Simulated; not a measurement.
# Pb2Cd2I2Se4, PBE: a self-consistent calculation at fixed positions

Program: an electronic-structure code (development build), plane waves with its own PAW datasets. The cell is a known structure type with other elements put in, then strained and with its atoms displaced. It was generated, and needn't be a real material.

## Input

Lengths are in Å, energies in eV and positions fractional. Keys for the starting density, mixing and convergence are left out.

```yaml
crystal:
  lattice:
    - [-0.009686, 4.087108, 0.090046]
    - [6.619446, -2.059334, -0.121411]
    - [0.26562, -0.219285, -10.254685]
  atoms:
    - { symbol: Pb, position: [0.297175, 0.589022, 0.319735] }
    - { symbol: Pb, position: [0.649842, 0.414547, 0.714766] }
    - { symbol: Cd, position: [0.068561, 0.991376, 0.489885] }
    - { symbol: Cd, position: [0.944156, 0.983151, 0.996746] }
    - { symbol: I, position: [0.35095, 0.716498, 0.898536] }
    - { symbol: I, position: [0.618452, 0.278273, 0.0788] }
    - { symbol: Se, position: [0.912895, 0.855378, 0.244263] }
    - { symbol: Se, position: [0.145929, 0.196937, 0.707932] }
    - { symbol: Se, position: [0.361305, 0.694205, 0.571937] }
    - { symbol: Se, position: [0.636899, 0.271851, 0.452697] }
kpoints:
  mp_grid: { grid: [5, 3, 2], shift: [0.5, 0.5, 0.5] }
magnetization:
  spin_polarized: false
scf:
  occupations: { method: fermi_dirac }
  lower_state_search: "off"
hamiltonian:
  pseudopotentials: { kind: paw }
  xc: pbe
basis:
  ecutwfc: 420
```

## Result

- Free energy: -77224.0581 eV per cell, -7722.4058 eV per atom (its zero depends on the PAW datasets)
- Energy extrapolated to zero smearing: -77223.9627 eV per cell
- Valence electrons: 166
- k-points at the start of the run: 15
- Spin: not polarised

Electrons near each atom are the smooth valence density's integral over a sphere (radii in Å: Pb 1.40, Cd 1.40, I 1.40, Se 1.40). The spheres may overlap, only waves up to 11 Å⁻¹ are summed, and the values aren't ionic charges.

| Atom | Electrons |
|---|---|
| Pb 1 | 11.96 |
| Pb 2 | 12.29 |
| Cd 3 | 18.73 |
| Cd 4 | 18.67 |
| I 5 | 15.11 |
| I 6 | 15.08 |
| Se 7 | 15.01 |
| Se 8 | 15.42 |
| Se 9 | 14.98 |
| Se 10 | 14.95 |

Long-wave Fourier components of the smooth valence density, as its integral over the cell times exp(-iG·r), in electrons:

| h k l | d, Å | Re | Im |
|---|---|---|---|
| 0 0 1 | 10.244 | -13.3 | 3.71 |
| 0 1 0 | 6.610 | 16.7 | -0.02 |
| 0 1 1 | 5.651 | 16.9 | -4.11 |
| 0 1 -1 | 5.462 | -3.23 | 11.7 |
| 0 0 2 | 5.122 | 23.2 | -2.87 |
| 0 1 2 | 4.124 | 9.28 | -3.14 |
| 0 1 -2 | 3.978 | 42.7 | -1.31 |
| 1 -1 0 | 3.906 | 21.5 | -3.94 |
| 1 0 0 | 3.898 | 6.25 | -7.63 |
| 1 -1 -1 | 3.715 | 10.2 | 5.18 |
| 1 0 -1 | 3.681 | -14.1 | 22.9 |
| 1 0 1 | 3.607 | 19.2 | 7.49 |
| 1 -1 1 | 3.588 | -8.46 | 5.47 |
| 0 0 3 | 3.414 | 7.98 | -1.20 |

This state isn't known to be the ground state.
